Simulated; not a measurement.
# BaSnAg2Se4, r2SCAN: a self-consistent calculation at fixed positions

Program: an electronic-structure code (development build), plane waves with its own PAW datasets. The cell matches entry 4000566 of the Crystallography Open Database, at 1.035 times its volume per atom.

## Input

Lengths are in Å, energies in eV and positions fractional. Keys for the starting density, mixing and convergence are left out.

```yaml
crystal:
  lattice:
    - [-3.598931, 3.793156, 4.217062]
    - [3.598931, -3.793156, 4.217062]
    - [3.598931, 3.793156, -4.217062]
  atoms:
    - { symbol: Ba, position: [0.0, 0.0, 0.0] }
    - { symbol: Sn, position: [0.5, 0.5, 0.0] }
    - { symbol: Ag, position: [0.69269, 0.19269, 0.5] }
    - { symbol: Ag, position: [0.30731, 0.80731, 0.5] }
    - { symbol: Se, position: [0.52386, 0.53313, 0.40103] }
    - { symbol: Se, position: [0.1321, 0.12283, 0.59897] }
    - { symbol: Se, position: [0.47614, 0.87717, 0.00927] }
    - { symbol: Se, position: [0.8679, 0.46687, 0.99073] }
kpoints:
  mp_grid: { grid: [3, 4, 4], shift: [0.0, 0.0, 0.5] }
magnetization:
  spin_polarized: false
scf:
  occupations: { method: fermi_dirac }
  lower_state_search: "off"
hamiltonian:
  pseudopotentials: { kind: paw }
  xc: r2scan
basis:
  ecutwfc: 500
```

## Result

- Free energy: -49130.4832 eV per cell, -6141.3104 eV per atom (its zero depends on the PAW datasets)
- Energy extrapolated to zero smearing: -49130.4825 eV per cell
- Valence electrons: 126
- k-points at the start of the run: 24
- Spin: not polarised

Electrons near each atom are the smooth valence density's integral over a sphere (radii in Å: Ba 1.40, Sn 1.40, Ag 1.40, Se 1.40). The spheres may overlap, only waves up to 11 Å⁻¹ are summed, and the values aren't ionic charges.

| Atom | Electrons |
|---|---|
| Ba 1 | 7.27 |
| Sn 2 | 12.28 |
| Ag 3 | 17.99 |
| Ag 4 | 17.99 |
| Se 5 | 15.08 |
| Se 6 | 15.08 |
| Se 7 | 15.08 |
| Se 8 | 15.08 |

Long-wave Fourier components of the smooth valence density, as its integral over the cell times exp(-iG·r), in electrons:

| h k l | d, Å | Re | Im |
|---|---|---|---|
| 0 1 -1 | 5.640 | -25.3 | 0.00 |
| 1 0 0 | 5.640 | -25.3 | 0.00 |
| 0 1 0 | 5.475 | -0.30 | 0.00 |
| 1 0 -1 | 5.475 | -0.31 | 0.00 |
| 0 0 1 | 5.222 | -9.89 | 0.00 |
| 1 -1 0 | 5.222 | -9.89 | 0.00 |
| 1 1 -1 | 4.217 | -36.2 | 0.00 |
| 1 -1 1 | 3.793 | 4.79 | 0.00 |
| 1 -1 -1 | 3.599 | 1.05 | 0.00 |
| 0 2 -1 | 3.281 | 30.4 | 34.7 |
| 1 1 0 | 3.281 | 30.4 | -34.7 |
| 1 1 -2 | 3.281 | 30.4 | -34.7 |
| 2 0 -1 | 3.281 | 30.4 | 34.7 |
| 0 1 -2 | 3.118 | 9.03 | 24.0 |

This state isn't known to be the ground state.
